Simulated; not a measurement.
# Ir4In8La4, r2SCAN: a self-consistent calculation at fixed positions

Program: an electronic-structure code (development build), plane waves with its own PAW datasets. The cell is a known structure type with other elements put in, then strained and with its atoms displaced. It was generated, and needn't be a real material.

## Input

Lengths are in Å, energies in eV and positions fractional. Keys for the starting density, mixing and convergence are left out.

```yaml
crystal:
  lattice:
    - [-0.001293, 0.001761, 9.529188]
    - [4.612395, -0.001447, -0.000625]
    - [2.304136, 8.635868, -4.763314]
  atoms:
    - { symbol: Ir, position: [0.399409, 0.358721, 0.291249] }
    - { symbol: Ir, position: [0.110024, 0.658502, 0.712761] }
    - { symbol: Ir, position: [0.606088, 0.663186, 0.704722] }
    - { symbol: Ir, position: [0.895091, 0.350919, 0.291373] }
    - { symbol: In, position: [0.653413, 0.224371, 0.583673] }
    - { symbol: In, position: [0.050249, 0.794026, 0.407188] }
    - { symbol: In, position: [0.352121, 0.794726, 0.40069] }
    - { symbol: In, position: [0.944646, 0.196806, 0.595262] }
    - { symbol: In, position: [0.575828, 0.424591, 0.146918] }
    - { symbol: In, position: [0.427246, 0.596089, 0.860944] }
    - { symbol: La, position: [0.258093, 0.99849, 0.00047] }
    - { symbol: La, position: [0.745948, 0.988167, 0.99855] }
    - { symbol: In, position: [0.06974, 0.427676, 0.139684] }
    - { symbol: In, position: [0.926492, 0.582063, 0.848109] }
    - { symbol: La, position: [0.708333, 0.809712, 0.423619] }
    - { symbol: La, position: [0.290826, 0.194006, 0.578944] }
kpoints:
  mp_grid: { grid: [2, 4, 2], shift: [0.0, 0.5, 0.0] }
magnetization:
  spin_polarized: false
scf:
  occupations: { method: gaussian, width: 0.0451 }
  lower_state_search: "off"
hamiltonian:
  pseudopotentials: { kind: paw }
  xc: r2scan
basis:
  ecutwfc: 500
```

## Result

- Free energy: -117755.1406 eV per cell, -7359.6963 eV per atom (its zero depends on the PAW datasets)
- Energy extrapolated to zero smearing: -117755.1332 eV per cell
- Valence electrons: 216
- k-points at the start of the run: 8
- Spin: not polarised

Electrons near each atom are the smooth valence density's integral over a sphere (radii in Å: Ir 1.40, In 1.40, La 1.40). The spheres may overlap, only waves up to 11 Å⁻¹ are summed, and the values aren't ionic charges.

| Atom | Electrons |
|---|---|
| Ir 1 | 16.03 |
| Ir 2 | 16.03 |
| Ir 3 | 15.98 |
| Ir 4 | 16.01 |
| In 5 | 11.76 |
| In 6 | 11.71 |
| In 7 | 11.72 |
| In 8 | 11.74 |
| In 9 | 11.78 |
| In 10 | 11.76 |
| La 11 | 8.11 |
| La 12 | 8.10 |
| In 13 | 11.64 |
| In 14 | 11.68 |
| La 15 | 8.30 |
| La 16 | 8.24 |

Long-wave Fourier components of the smooth valence density, as its integral over the cell times exp(-iG·r), in electrons:

| h k l | d, Å | Re | Im |
|---|---|---|---|
| 0 0 1 | 8.637 | -24.7 | -0.46 |
| 1 0 0 | 8.345 | 2.72 | 1.11 |
| 1 0 -1 | 8.343 | 2.48 | -3.45 |
| 1 0 1 | 4.929 | -8.55 | -0.14 |
| 1 0 -2 | 4.928 | -11.6 | 1.59 |
| 2 0 -1 | 4.765 | -25.3 | 2.41 |
| 0 1 0 | 4.457 | -36.9 | 3.61 |
| 0 1 1 | 4.456 | -43.8 | 3.84 |
| 0 0 2 | 4.319 | -19.7 | 0.51 |
| 2 0 0 | 4.173 | 21.7 | 0.57 |
| 2 0 -2 | 4.171 | 22.9 | -2.66 |
| 1 -1 -1 | 4.152 | 9.13 | 1.04 |
| 1 1 0 | 4.151 | 11.7 | -1.48 |
| 1 -1 0 | 3.743 | -9.37 | 0.39 |

This state isn't known to be the ground state.
